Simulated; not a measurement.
# Ge4Tl4Se4, revPBE with spin-orbit coupling: a self-consistent calculation at fixed positions

Program: an electronic-structure code (development build), plane waves with its own PAW datasets. The cell is a known structure type with other elements put in, at an estimated volume. It was generated, and needn't be a real material.

## Input

Lengths are in Å, energies in eV and positions fractional. Keys for the starting density, mixing and convergence are left out.

```yaml
crystal:
  lattice:
    - [6.561013, 0.0, 0.0]
    - [0.0, 6.623187, 0.0]
    - [0.0, 0.0, 6.535925]
  atoms:
    - { symbol: Ge, position: [0.3833, 0.1364, 0.6168] }
    - { symbol: Ge, position: [0.6167, 0.8636, 0.1168] }
    - { symbol: Ge, position: [0.1167, 0.1364, 0.1168] }
    - { symbol: Ge, position: [0.8833, 0.8636, 0.6168] }
    - { symbol: Tl, position: [0.0086, 0.742, 0.0] }
    - { symbol: Tl, position: [0.9914, 0.258, 0.5] }
    - { symbol: Tl, position: [0.4914, 0.742, 0.5] }
    - { symbol: Tl, position: [0.5086, 0.258, 0.0] }
    - { symbol: Se, position: [0.6198, 0.3759, 0.382] }
    - { symbol: Se, position: [0.3802, 0.6241, 0.882] }
    - { symbol: Se, position: [0.8802, 0.3759, 0.882] }
    - { symbol: Se, position: [0.1198, 0.6241, 0.382] }
kpoints:
  mp_grid: { grid: [3, 3, 3], shift: [0.5, 0.5, 0.5] }
magnetization:
  noncollinear: true
  spin_orbit: true
scf:
  occupations: { method: fermi_dirac }
hamiltonian:
  pseudopotentials: { kind: paw_fr }
  xc: revpbe
basis:
  ecutwfc: 420
```

## Result

- Free energy: -85048.9955 eV per cell, -7087.4163 eV per atom (its zero depends on the PAW datasets)
- Energy extrapolated to zero smearing: -85048.8824 eV per cell
- Valence electrons: 172
- k-points at the start of the run: 8
- Spin: spinor wavefunctions, with every site's spin moment under 0.01 μB

Electrons near each atom are the smooth valence density's integral over a sphere (radii in Å: Ge 1.40, Tl 1.40, Se 1.40). The spheres may overlap, only waves up to 11 Å⁻¹ are summed, and the values aren't ionic charges.

| Atom | Electrons |
|---|---|
| Ge 1 | 12.68 |
| Ge 2 | 12.68 |
| Ge 3 | 12.68 |
| Ge 4 | 12.68 |
| Tl 5 | 11.44 |
| Tl 6 | 11.44 |
| Tl 7 | 11.44 |
| Tl 8 | 11.44 |
| Se 9 | 15.05 |
| Se 10 | 15.05 |
| Se 11 | 15.05 |
| Se 12 | 15.05 |

Long-wave Fourier components of the smooth valence density, as its integral over the cell times exp(-iG·r), in electrons:

| h k l | d, Å | Re | Im |
|---|---|---|---|
| 0 1 0 | 6.623 | -10.5 | 0.00 |
| 1 1 0 | 4.661 | 4.21 | 0.00 |
| 1 -1 0 | 4.661 | -4.21 | 0.00 |
| 1 1 1 | 3.795 | 0.89 | -2.67 |
| 1 1 -1 | 3.795 | -0.89 | -2.67 |
| 1 -1 1 | 3.795 | -0.89 | 2.67 |
| 1 -1 -1 | 3.795 | 0.89 | 2.67 |
| 0 2 0 | 3.312 | -35.6 | 0.00 |
| 2 0 0 | 3.280 | 37.3 | 0.00 |
| 0 0 2 | 3.268 | 38.3 | 5.66 |
| 1 2 0 | 2.956 | -54.9 | 0.00 |
| 1 -2 0 | 2.956 | 54.9 | 0.00 |
| 2 1 0 | 2.940 | -0.60 | 0.00 |
| 2 -1 0 | 2.940 | -0.60 | 0.00 |

This state isn't known to be the ground state.
